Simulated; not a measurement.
# Sn2Mn2Co3Fe, r2SCAN +U: a self-consistent calculation at fixed positions

Program: an electronic-structure code (development build), plane waves with its own PAW datasets. The cell is a crystal's, with a point defect. It was generated, and needn't be a real material.

## Input

Lengths are in Å, energies in eV and positions fractional. Keys for the starting density, mixing and convergence are left out.

```yaml
crystal:
  lattice:
    - [-2.944152, 6.266268, 2.988229]
    - [2.974533, 0.003629, 3.011353]
    - [2.972312, 3.144289, 0.00585]
  atoms:
    - { symbol: Sn, position: [0.241148, 0.794875, 0.48349] }
    - { symbol: Sn, position: [0.751029, 0.266737, 0.48964] }
    - { symbol: Mn, position: [0.987566, 0.013277, 0.003328] }
    - { symbol: Mn, position: [0.514383, 0.503277, 0.961099] }
    - { symbol: Co, position: [0.128667, 0.358193, 0.263252] }
    - { symbol: Fe, position: [0.632146, 0.886038, 0.218334] }
    - { symbol: Co, position: [0.373751, 0.125973, 0.746846] }
    - { symbol: Co, position: [0.884869, 0.611667, 0.776478] }
kpoints:
  mp_grid: { grid: [3, 5, 5], shift: [0.0, 0.0, 0.0] }
magnetization:
  spin_polarized: false
scf:
  occupations: { method: fermi_dirac }
  lower_state_search: "off"
hamiltonian:
  pseudopotentials: { kind: paw }
  xc: r2scan
  hubbard:
    projectors: all-electron-ortho-atomic
    sites:
      - { species: Co, l: d, u: 4.28, j: 0.64 }
      - { species: Fe, l: d, u: 5.61, j: 0.99 }
      - { species: Mn, l: d, u: 3.73, j: 0.55 }
basis:
  ecutwfc: 500
```

## Result

- Free energy: -39742.5297 eV per cell, -4967.8162 eV per atom (its zero depends on the PAW datasets)
- Energy extrapolated to zero smearing: -39742.4211 eV per cell
- Valence electrons: 125
- k-points at the start of the run: 38
- Spin: not polarised

Electrons near each atom are the smooth valence density's integral over a sphere (radii in Å: Sn 1.40, Mn 1.40, Co 1.39, Fe 1.40). The spheres may overlap, only waves up to 11 Å⁻¹ are summed, and the values aren't ionic charges.

| Atom | Electrons |
|---|---|
| Sn 1 | 12.55 |
| Sn 2 | 12.60 |
| Mn 3 | 14.48 |
| Mn 4 | 14.43 |
| Co 5 | 16.84 |
| Fe 6 | 15.78 |
| Co 7 | 16.78 |
| Co 8 | 16.98 |

Eigenvalues of the Hubbard occupation matrices (for one spin):

- Mn 3 3d: 0.09 0.10 0.89 0.90 0.90
- Mn 4 3d: 0.09 0.10 0.89 0.90 0.91
- Co 5 3d: 0.71 0.74 0.87 0.87 0.89
- Fe 6 3d: 0.30 0.34 0.93 0.93 0.94
- Co 7 3d: 0.70 0.75 0.86 0.88 0.89
- Co 8 3d: 0.73 0.82 0.83 0.84 0.88

Long-wave Fourier components of the smooth valence density, as its integral over the cell times exp(-iG·r), in electrons:

| h k l | d, Å | Re | Im |
|---|---|---|---|
| 1 0 0 | 6.976 | 2.56 | 0.96 |
| 1 0 1 | 3.753 | -1.45 | 2.58 |
| 0 1 0 | 3.637 | 1.55 | -4.47 |
| 0 1 1 | 3.607 | -2.02 | -0.77 |
| 1 1 1 | 3.512 | 1.48 | 1.64 |
| 1 -1 0 | 3.506 | 4.30 | -4.15 |
| 0 0 1 | 3.502 | 7.30 | 2.31 |
| 2 0 0 | 3.488 | 3.72 | 0.03 |
| 2 0 1 | 3.138 | -12.1 | 8.09 |
| 1 1 0 | 3.003 | -12.7 | -4.02 |
| 1 -1 -1 | 2.966 | -13.2 | 3.21 |
| 2 1 1 | 2.812 | -0.72 | -1.42 |
| 2 -1 0 | 2.793 | -2.59 | 1.24 |
| 1 0 -1 | 2.740 | 0.01 | 8.76 |

This state isn't known to be the ground state.
